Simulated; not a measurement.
# Ga4Ni2Y2, r2SCAN: a self-consistent calculation at fixed positions

Program: an electronic-structure code (development build), plane waves with its own PAW datasets. The cell is strained, with displaced atoms. It was generated, and needn't be a real material.

## Input

Lengths are in Å, energies in eV and positions fractional. Keys for the starting density, mixing and convergence are left out.

```yaml
crystal:
  lattice:
    - [3.98642, 0.002822, -0.002945]
    - [1.989777, -5.031265, -0.140662]
    - [0.004719, -0.183369, -6.651436]
  atoms:
    - { symbol: Ga, position: [0.326092, 0.307541, 0.92308] }
    - { symbol: Ga, position: [0.649554, 0.679761, 0.44736] }
    - { symbol: Ga, position: [0.608102, 0.717757, 0.037187] }
    - { symbol: Ga, position: [0.337538, 0.298347, 0.544249] }
    - { symbol: Ni, position: [0.789437, 0.42752, 0.758588] }
    - { symbol: Ni, position: [0.19587, 0.594772, 0.236737] }
    - { symbol: "Y", position: [0.081646, 0.856126, 0.775797] }
    - { symbol: "Y", position: [0.92813, 0.135553, 0.24529] }
kpoints:
  mp_grid: { grid: [5, 4, 3], shift: [0.0, 0.0, 0.0] }
magnetization:
  spin_polarized: false
scf:
  occupations: { method: fermi_dirac }
  lower_state_search: "off"
hamiltonian:
  pseudopotentials: { kind: paw }
  xc: r2scan
basis:
  ecutwfc: 500
```

## Result

- Free energy: -34575.9941 eV per cell, -4321.9993 eV per atom (its zero depends on the PAW datasets)
- Energy extrapolated to zero smearing: -34575.9426 eV per cell
- Valence electrons: 110
- k-points at the start of the run: 31
- Spin: not polarised

Electrons near each atom are the smooth valence density's integral over a sphere (radii in Å: Ga 1.40, Ni 1.38, Y 1.40). The spheres may overlap, only waves up to 11 Å⁻¹ are summed, and the values aren't ionic charges.

| Atom | Electrons |
|---|---|
| Ga 1 | 12.41 |
| Ga 2 | 12.25 |
| Ga 3 | 12.42 |
| Ga 4 | 12.26 |
| Ni 5 | 18.07 |
| Ni 6 | 17.93 |
| Y 7 | 9.01 |
| Y 8 | 8.93 |

Long-wave Fourier components of the smooth valence density, as its integral over the cell times exp(-iG·r), in electrons:

| h k l | d, Å | Re | Im |
|---|---|---|---|
| 0 0 1 | 6.644 | 3.52 | 2.12 |
| 0 1 0 | 5.027 | -32.0 | 2.20 |
| 0 1 1 | 4.120 | 18.4 | 1.02 |
| 0 1 -1 | 3.906 | -16.4 | 5.08 |
| 1 0 0 | 3.708 | -3.63 | -3.08 |
| 1 1 0 | 3.704 | -4.05 | -2.95 |
| 0 0 2 | 3.322 | -9.97 | 5.16 |
| 1 1 1 | 3.265 | 15.3 | -3.16 |
| 1 0 -1 | 3.264 | 12.4 | -0.57 |
| 1 0 1 | 3.212 | -11.3 | -3.21 |
| 1 1 -1 | 3.206 | -11.4 | 2.59 |
| 0 1 2 | 2.845 | 9.90 | -0.75 |
| 0 1 -2 | 2.704 | 6.36 | 2.01 |
| 1 -1 0 | 2.567 | 14.4 | 1.62 |

This state isn't known to be the ground state.
